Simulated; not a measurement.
# PbCdLi2, r2SCAN0: a self-consistent calculation at fixed positions

Program: an electronic-structure code (development build), plane waves with its own PAW datasets. The cell is strained, with displaced atoms. It was generated, and needn't be a real material.

## Input

Lengths are in Å, energies in eV and positions fractional. Keys for the starting density, mixing and convergence are left out.

```yaml
crystal:
  lattice:
    - [-0.010981, 3.329723, 3.328685]
    - [3.349876, -0.023772, 3.341476]
    - [3.341394, 3.334032, -0.01529]
  atoms:
    - { symbol: Pb, position: [0.472361, 0.498161, 0.496569] }
    - { symbol: Cd, position: [0.020521, 0.988767, 0.972501] }
    - { symbol: Li, position: [0.250195, 0.278614, 0.224114] }
    - { symbol: Li, position: [0.740473, 0.712654, 0.771726] }
kpoints:
  mp_grid: { grid: [3, 3, 3], shift: [0, 0, 0] }
magnetization:
  spin_polarized: false
scf:
  occupations: { method: methfessel_paxton, width: 0.0542 }
hamiltonian:
  pseudopotentials: { kind: paw }
  xc: r2scan0
basis:
  ecutwfc: 500
```

## Result

The hybrid ran on the mesh above. Its free energy and density were then corrected to a 5×5×5 mesh, by adding the change that an r2SCAN run showed between the two meshes.

- Free energy: -20597.5271 eV per cell, -5149.3818 eV per atom (its zero depends on the PAW datasets)
- Valence electrons: 40
- k-points at the start of the run: 14
- Spin: not polarised

Electrons near each atom are the smooth valence density's integral over a sphere (radii in Å: Pb 1.40, Cd 1.40, Li 1.40). The spheres may overlap, only waves up to 11 Å⁻¹ are summed, and the values aren't ionic charges.

| Atom | Electrons |
|---|---|
| Pb 1 | 12.15 |
| Cd 2 | 18.71 |
| Li 3 | 2.78 |
| Li 4 | 2.78 |

Long-wave Fourier components of the smooth valence density, as its integral over the cell times exp(-iG·r), in electrons:

| h k l | d, Å | Re | Im |
|---|---|---|---|
| 0 1 0 | 3.881 | 5.13 | 0.96 |
| 0 0 1 | 3.868 | 6.50 | 2.48 |
| 1 0 0 | 3.861 | 5.98 | -3.63 |
| 1 1 1 | 3.844 | 6.60 | -0.12 |
| 0 1 1 | 3.351 | 18.4 | 3.61 |
| 1 0 1 | 3.344 | 18.7 | 2.09 |
| 1 1 0 | 3.343 | 18.8 | 0.47 |
| 0 1 -1 | 2.374 | 19.7 | -1.15 |
| 1 -1 0 | 2.374 | 19.6 | -1.30 |
| 1 0 -1 | 2.368 | 19.2 | -2.43 |
| 1 2 1 | 2.366 | 19.4 | 3.55 |
| 1 1 2 | 2.360 | 19.2 | 4.65 |
| 2 1 1 | 2.354 | 19.3 | 2.17 |
| 1 -1 1 | 2.024 | 6.10 | -1.03 |

This state isn't known to be the ground state.
